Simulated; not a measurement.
# Al4C3, PBE: a self-consistent calculation at fixed positions

Program: an electronic-structure code (development build), plane waves with its own PAW datasets. The cell matches entry 2310414 of the Crystallography Open Database, at 0.978 times its volume per atom.

## Input

Lengths are in Å, energies in eV and positions fractional. Keys for the starting density, mixing and convergence are left out.

```yaml
crystal:
  lattice:
    - [0.0, -1.685166, 2.843492]
    - [0.645966, -1.556434, -2.843492]
    - [8.456451, 0.0, 0.0]
  atoms:
    - { symbol: Al, position: [0.295, 0.59, 0.115] }
    - { symbol: C, position: [0.219, 0.438, 0.343] }
    - { symbol: Al, position: [0.871, 0.742, 0.387] }
    - { symbol: Al, position: [0.704, 0.408, 0.888] }
    - { symbol: C, position: [0.783, 0.566, 0.651] }
    - { symbol: C, position: [0.0, 0.0, 0.0] }
    - { symbol: Al, position: [0.131, 0.262, 0.607] }
kpoints:
  mp_grid: { grid: [6, 6, 3], shift: [0.0, 0.5, 0.0] }
magnetization:
  spin_polarized: false
scf:
  occupations: { method: fermi_dirac }
  lower_state_search: "off"
hamiltonian:
  pseudopotentials: { kind: paw }
  xc: pbe
basis:
  ecutwfc: 420
```

## Result

- Free energy: -2903.3028 eV per cell, -414.7575 eV per atom (its zero depends on the PAW datasets)
- Energy extrapolated to zero smearing: -2903.3026 eV per cell
- Valence electrons: 24
- k-points at the start of the run: 33
- Spin: not polarised

Electrons near each atom are the smooth valence density's integral over a sphere (radii in Å: Al 1.40, C 1.06). The spheres may overlap, only waves up to 11 Å⁻¹ are summed, and the values aren't ionic charges.

| Atom | Electrons |
|---|---|
| Al 1 | 2.87 |
| C 2 | 4.19 |
| Al 3 | 3.17 |
| Al 4 | 2.77 |
| C 5 | 4.15 |
| C 6 | 3.95 |
| Al 7 | 3.16 |

Long-wave Fourier components of the smooth valence density, as its integral over the cell times exp(-iG·r), in electrons:

| h k l | d, Å | Re | Im |
|---|---|---|---|
| 0 0 1 | 8.238 | -0.71 | -0.18 |
| 0 0 2 | 4.119 | 1.54 | -0.09 |
| 0 1 1 | 2.844 | 3.69 | 0.02 |
| 1 0 0 | 2.844 | 3.69 | -0.02 |
| 1 -1 0 | 2.844 | 3.69 | 0.02 |
| 0 1 0 | 2.789 | -2.71 | 0.05 |
| 1 0 1 | 2.789 | -2.71 | -0.05 |
| 1 -1 -1 | 2.789 | -2.71 | 0.05 |
| 0 0 3 | 2.746 | 6.89 | 0.30 |
| 1 0 -1 | 2.597 | 4.85 | -0.05 |
| 0 1 2 | 2.597 | 4.84 | 0.05 |
| 1 -1 1 | 2.597 | 4.85 | 0.05 |
| 0 1 -1 | 2.477 | 4.84 | -0.12 |
| 1 0 2 | 2.477 | 4.85 | 0.12 |

This state isn't known to be the ground state.
